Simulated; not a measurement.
# Pd2Hf2, revPBE: a self-consistent calculation at fixed positions

Program: an electronic-structure code (development build), plane waves with its own PAW datasets. The cell is disordered. It was generated, and needn't be a real material.

## Input

Lengths are in Å, energies in eV and positions fractional. Keys for the starting density, mixing and convergence are left out.

```yaml
crystal:
  lattice:
    - [3.781722, 0.106904, 0.343858]
    - [-0.290515, 4.969488, 0.130559]
    - [-0.070163, 0.18822, 4.144689]
  atoms:
    - { symbol: Pd, position: [0.083145, 0.328302, 0.539953] }
    - { symbol: Pd, position: [0.734045, 0.706861, 0.308866] }
    - { symbol: Hf, position: [0.601224, 0.217562, 0.084947] }
    - { symbol: Hf, position: [0.190772, 0.816328, 0.775803] }
kpoints:
  mp_grid: { grid: [5, 4, 4], shift: [0.0, 0.0, 0.0] }
magnetization:
  spin_polarized: false
scf:
  occupations: { method: fermi_dirac, width: 0.0184 }
  lower_state_search: "off"
hamiltonian:
  pseudopotentials: { kind: paw }
  xc: revpbe
basis:
  ecutwfc: 420
```

## Result

- Free energy: -45418.3351 eV per cell, -11354.5838 eV per atom (its zero depends on the PAW datasets)
- Energy extrapolated to zero smearing: -45418.3333 eV per cell
- Valence electrons: 88
- k-points at the start of the run: 42
- Spin: not polarised

Electrons near each atom are the smooth valence density's integral over a sphere (radii in Å: Pd 1.40, Hf 1.40). The spheres may overlap, only waves up to 11 Å⁻¹ are summed, and the values aren't ionic charges.

| Atom | Electrons |
|---|---|
| Pd 1 | 17.53 |
| Pd 2 | 17.53 |
| Hf 3 | 23.92 |
| Hf 4 | 23.93 |

Long-wave Fourier components of the smooth valence density, as its integral over the cell times exp(-iG·r), in electrons:

| h k l | d, Å | Re | Im |
|---|---|---|---|
| 0 1 0 | 4.964 | 2.11 | -0.18 |
| 0 0 1 | 4.126 | 2.16 | 0.13 |
| 1 0 0 | 3.786 | 1.72 | 0.07 |
| 0 1 1 | 3.297 | -0.42 | 0.66 |
| 0 1 -1 | 3.063 | 22.1 | -13.0 |
| 1 -1 0 | 3.060 | -13.4 | -14.4 |
| 1 1 0 | 2.963 | 3.79 | 4.56 |
| 1 0 1 | 2.903 | 12.8 | 24.1 |
| 1 0 -1 | 2.688 | -49.4 | -8.48 |
| 1 1 1 | 2.536 | 25.1 | 36.5 |
| 0 2 0 | 2.482 | -37.6 | 8.25 |
| 1 -1 1 | 2.477 | -13.6 | -32.7 |
| 1 -1 -1 | 2.439 | -16.3 | -5.48 |
| 1 1 -1 | 2.296 | 12.3 | -0.12 |

This state isn't known to be the ground state.
